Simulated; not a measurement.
# N2C4H4, r2SCAN: a self-consistent calculation at fixed positions

Program: an electronic-structure code (development build), plane waves with its own PAW datasets. The system is an isolated atom, molecule or cluster in a periodic box.

## Input

Lengths are in Å, energies in eV and positions fractional. Keys for the starting density, mixing and convergence are left out.

```yaml
crystal:
  lattice:
    - [12.66833, 0.0, 0.0]
    - [0.0, 12.69225, 0.0]
    - [0.0, 0.0, 10.584446]
  atoms:
    - { symbol: "N", position: [0.452644563, 0.420440433, 0.530292684] }
    - { symbol: C, position: [0.403522618, 0.518713309, 0.568474128] }
    - { symbol: "N", position: [0.452973426, 0.598782052, 0.520681171] }
    - { symbol: C, position: [0.558915641, 0.600296893, 0.461568628] }
    - { symbol: C, position: [0.597009498, 0.502924899, 0.442791792] }
    - { symbol: C, position: [0.537437342, 0.406163457, 0.476788784] }
    - { symbol: H, position: [0.330461974, 0.522626926, 0.604476108] }
    - { symbol: H, position: [0.594674914, 0.670160798, 0.447404528] }
    - { symbol: H, position: [0.669538026, 0.489604341, 0.395523892] }
    - { symbol: H, position: [0.583088663, 0.329839202, 0.460881056] }
kpoints:
  mp_grid: { grid: [1, 1, 1], shift: [0.0, 0.0, 0.0] }
magnetization:
  spin_polarized: false
scf:
  occupations: { method: fermi_dirac }
  lower_state_search: "off"
hamiltonian:
  pseudopotentials: { kind: paw }
  xc: r2scan
basis:
  ecutwfc: 500
```

## Result

- Free energy: -1837.0197 eV per cell, -183.7020 eV per atom (its zero depends on the PAW datasets)
- Energy extrapolated to zero smearing: -1837.0197 eV per cell
- Valence electrons: 30
- k-points at the start of the run: 1
- Spin: not polarised

Electrons near each atom are the smooth valence density's integral over a sphere (radii in Å: N 1.02, C 1.06, H 0.66). The spheres may overlap, only waves up to 11 Å⁻¹ are summed, and the values aren't ionic charges.

| Atom | Electrons |
|---|---|
| N 1 | 5.54 |
| C 2 | 4.90 |
| N 3 | 5.35 |
| C 4 | 4.68 |
| C 5 | 4.69 |
| C 6 | 4.95 |
| H 7 | 0.98 |
| H 8 | 0.98 |
| H 9 | 0.92 |
| H 10 | 0.82 |

Long-wave Fourier components of the smooth valence density, as its integral over the cell times exp(-iG·r), in electrons:

| h k l | d, Å | Re | Im |
|---|---|---|---|
| 0 1 0 | 12.692 | -25.1 | 1.23 |
| 1 0 0 | 12.668 | -25.7 | 0.32 |
| 0 0 1 | 10.584 | -27.4 | -0.15 |
| 1 1 0 | 8.966 | 21.5 | -0.91 |
| 1 -1 0 | 8.966 | 21.3 | 0.96 |
| 0 1 1 | 8.129 | 23.0 | -1.16 |
| 0 1 -1 | 8.129 | 22.8 | -1.00 |
| 1 0 1 | 8.123 | 27.4 | -0.21 |
| 1 0 -1 | 8.123 | 20.0 | -0.36 |
| 1 1 1 | 6.841 | -23.2 | 1.17 |
| 1 1 -1 | 6.841 | -16.4 | 0.41 |
| 1 -1 1 | 6.841 | -22.7 | -1.01 |
| 1 -1 -1 | 6.841 | -16.4 | -0.70 |
| 0 2 0 | 6.346 | 13.9 | -1.64 |

This state isn't known to be the ground state.
